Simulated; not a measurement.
# NaScO2, r2SCAN: a self-consistent calculation at fixed positions

Program: an electronic-structure code (development build), plane waves with its own PAW datasets. The cell matches entry 1537430 of the Crystallography Open Database, at 0.986 times its volume per atom.

## Input

Lengths are in Å, energies in eV and positions fractional. Keys for the starting density, mixing and convergence are left out.

```yaml
crystal:
  lattice:
    - [3.151026, 0.0, 0.0]
    - [-1.575513, 2.728872, 0.0]
    - [0.0, -1.819245, 5.39768]
  atoms:
    - { symbol: Na, position: [0.5, 0.0, 0.5] }
    - { symbol: Sc, position: [0.0, 0.0, 0.0] }
    - { symbol: O, position: [0.262, 0.524, 0.786] }
    - { symbol: O, position: [0.738, 0.476, 0.214] }
kpoints:
  mp_grid: { grid: [7, 7, 4], shift: [0.0, 0.5, 0.0] }
magnetization:
  spin_polarized: false
scf:
  occupations: { method: fermi_dirac }
  lower_state_search: "off"
hamiltonian:
  pseudopotentials: { kind: paw }
  xc: r2scan
basis:
  ecutwfc: 500
```

## Result

- Free energy: -4773.6056 eV per cell, -1193.4014 eV per atom (its zero depends on the PAW datasets)
- Energy extrapolated to zero smearing: -4773.6056 eV per cell
- Valence electrons: 32
- k-points at the start of the run: 60
- Spin: not polarised

Electrons near each atom are the smooth valence density's integral over a sphere (radii in Å: Na 1.40, Sc 1.40, O 0.95). The spheres may overlap, only waves up to 11 Å⁻¹ are summed, and the values aren't ionic charges.

| Atom | Electrons |
|---|---|
| Na 1 | 8.50 |
| Sc 2 | 9.93 |
| O 3 | 5.74 |
| O 4 | 5.74 |

Long-wave Fourier components of the smooth valence density, as its integral over the cell times exp(-iG·r), in electrons:

| h k l | d, Å | Re | Im |
|---|---|---|---|
| 0 0 1 | 5.398 | 3.40 | 0.00 |
| 0 0 2 | 2.699 | 4.49 | 0.00 |
| 1 0 0 | 2.691 | -1.33 | 0.00 |
| 1 -1 0 | 2.691 | -1.33 | 0.00 |
| 0 1 -1 | 2.691 | -1.33 | 0.00 |
| 1 0 -1 | 2.586 | 3.64 | 0.00 |
| 1 -1 1 | 2.586 | 3.64 | 0.00 |
| 0 1 0 | 2.586 | 3.64 | 0.00 |
| 1 0 1 | 2.263 | 17.4 | 0.00 |
| 1 -1 -1 | 2.263 | 17.4 | 0.00 |
| 0 1 -2 | 2.263 | 17.4 | 0.00 |
| 1 0 -2 | 2.087 | -3.59 | 0.00 |
| 1 -1 2 | 2.087 | -3.59 | 0.00 |
| 0 1 1 | 2.087 | -3.59 | 0.00 |

This state isn't known to be the ground state.
